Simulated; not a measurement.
# O2Pa, a composed functional: a self-consistent calculation at fixed positions

Program: an electronic-structure code (development build), plane waves with its own PAW datasets. The cell is a crystal's, with a point defect. It was generated, and needn't be a real material.

## Input

Lengths are in Å, energies in eV and positions fractional. Keys for the starting density, mixing and convergence are left out.

```yaml
crystal:
  lattice:
    - [-2.513569, 4.853808, 2.537414]
    - [2.511628, 0.042826, 2.449821]
    - [2.509315, 2.402208, 0.045138]
  atoms:
    - { symbol: O, position: [0.250439, 0.768894, 0.48715] }
    - { symbol: O, position: [0.74648, 0.249622, 0.501223] }
    - { symbol: Pa, position: [0.491128, 0.481186, 0.021596] }
kpoints:
  mp_grid: { grid: [3, 6, 6], shift: [0.5, 0.5, 0.0] }
magnetization:
  spin_polarized: false
scf:
  occupations: { method: fermi_dirac, width: 0.1355 }
  lower_state_search: "off"
hamiltonian:
  pseudopotentials: { kind: paw }
  xc: { exchange: r2scan, correlation: pbesol }
basis:
  ecutwfc: 500
```

## Result

- Free energy: -14816.1610 eV per cell, -4938.7203 eV per atom (its zero depends on the PAW datasets)
- Energy extrapolated to zero smearing: -14816.0978 eV per cell
- Valence electrons: 25
- k-points at the start of the run: 54
- Spin: not polarised

Electrons near each atom are the smooth valence density's integral over a sphere (radii in Å: O 0.95, Pa 1.40). The spheres may overlap, only waves up to 11 Å⁻¹ are summed, and the values aren't ionic charges.

| Atom | Electrons |
|---|---|
| O 1 | 5.63 |
| O 2 | 5.59 |
| Pa 3 | 9.63 |

Long-wave Fourier components of the smooth valence density, as the integral over the cell of the density times exp(-iG·r), in electrons:

| h k l | d, Å | Re | Im |
|---|---|---|---|
| 1 0 0 | 5.738 | -9.37 | -0.50 |
| 0 1 1 | 3.019 | -4.82 | 0.08 |
| 0 1 0 | 2.925 | -3.82 | -0.57 |
| 1 0 1 | 2.884 | -4.54 | 0.34 |
| 2 0 0 | 2.869 | -4.23 | 0.34 |
| 1 1 1 | 2.867 | -4.47 | 0.27 |
| 1 -1 0 | 2.799 | -4.48 | -0.86 |
| 0 0 1 | 2.796 | -4.53 | -0.88 |
| 1 -1 -1 | 2.511 | 11.2 | 0.51 |
| 1 1 0 | 2.448 | 10.7 | 0.17 |
| 2 0 1 | 2.403 | 10.5 | 0.37 |
| 2 1 1 | 2.269 | -2.16 | -0.23 |
| 1 0 -1 | 2.256 | -1.98 | -0.49 |
| 2 -1 0 | 2.241 | -2.63 | 0.03 |

This state isn't known to be the ground state.
